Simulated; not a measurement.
# H4Cl4F, PBE: a self-consistent calculation at fixed positions

Program: an electronic-structure code (development build), plane waves with its own PAW datasets. The cell is a crystal's, with a point defect. It was generated, and needn't be a real material.

## Input

Lengths are in Å, energies in eV and positions fractional. Keys for the starting density, mixing and convergence are left out.

```yaml
crystal:
  lattice:
    - [-2.762881, 2.851929, 5.607064]
    - [2.768165, -2.739238, 5.55336]
    - [2.750252, 2.780312, 0.029494]
  atoms:
    - { symbol: H, position: [0.982485, 0.004572, 0.987688] }
    - { symbol: H, position: [0.003212, 0.514046, 0.49078] }
    - { symbol: H, position: [0.512271, 0.988994, 0.501007] }
    - { symbol: H, position: [0.491505, 0.515626, 0.998016] }
    - { symbol: Cl, position: [0.242849, 0.266372, 0.987365] }
    - { symbol: Cl, position: [0.239217, 0.743389, 0.477306] }
    - { symbol: Cl, position: [0.757721, 0.263094, 0.500926] }
    - { symbol: Cl, position: [0.752105, 0.745983, 0.98761] }
    - { symbol: F, position: [0.383917, 0.913792, 0.112013] }
kpoints:
  mp_grid: { grid: [3, 3, 5], shift: [0.5, 0.0, 0.0] }
magnetization:
  spin_polarized: false
scf:
  occupations: { method: fermi_dirac }
  lower_state_search: "off"
hamiltonian:
  pseudopotentials: { kind: paw }
  xc: pbe
basis:
  ecutwfc: 420
```

## Result

- Free energy: -5177.2433 eV per cell, -575.2493 eV per atom (its zero depends on the PAW datasets)
- Energy extrapolated to zero smearing: -5177.1593 eV per cell
- Valence electrons: 39
- k-points at the start of the run: 23
- Spin: not polarised

Electrons near each atom are the smooth valence density's integral over a sphere (radii in Å: H 0.66, Cl 1.28, F 0.96). The spheres may overlap, only waves up to 11 Å⁻¹ are summed, and the values aren't ionic charges.

| Atom | Electrons |
|---|---|
| H 1 | 0.31 |
| H 2 | 0.32 |
| H 3 | 0.29 |
| H 4 | 0.31 |
| Cl 5 | 5.90 |
| Cl 6 | 5.90 |
| Cl 7 | 5.93 |
| Cl 8 | 5.92 |
| F 9 | 6.48 |

Long-wave Fourier components of the smooth valence density, as its integral over the cell times exp(-iG·r), in electrons:

| h k l | d, Å | Re | Im |
|---|---|---|---|
| 1 0 0 | 6.469 | -3.85 | -4.24 |
| 0 1 0 | 6.387 | 4.12 | 3.57 |
| 1 1 0 | 5.579 | -1.96 | -5.93 |
| 1 -1 0 | 3.932 | -5.89 | -0.66 |
| 0 0 1 | 3.910 | 4.56 | -3.74 |
| 2 1 0 | 3.380 | -0.95 | 5.27 |
| 1 0 1 | 3.373 | -6.54 | -0.21 |
| 1 2 0 | 3.345 | 0.75 | -5.54 |
| 0 1 -1 | 3.335 | 1.26 | 5.34 |
| 0 1 1 | 3.335 | 6.18 | -0.81 |
| 1 0 -1 | 3.321 | -0.48 | -5.58 |
| 2 0 0 | 3.235 | -12.6 | 5.24 |
| 1 1 1 | 3.225 | -17.7 | -3.79 |
| 0 2 0 | 3.194 | -10.4 | 5.64 |

This state isn't known to be the ground state.
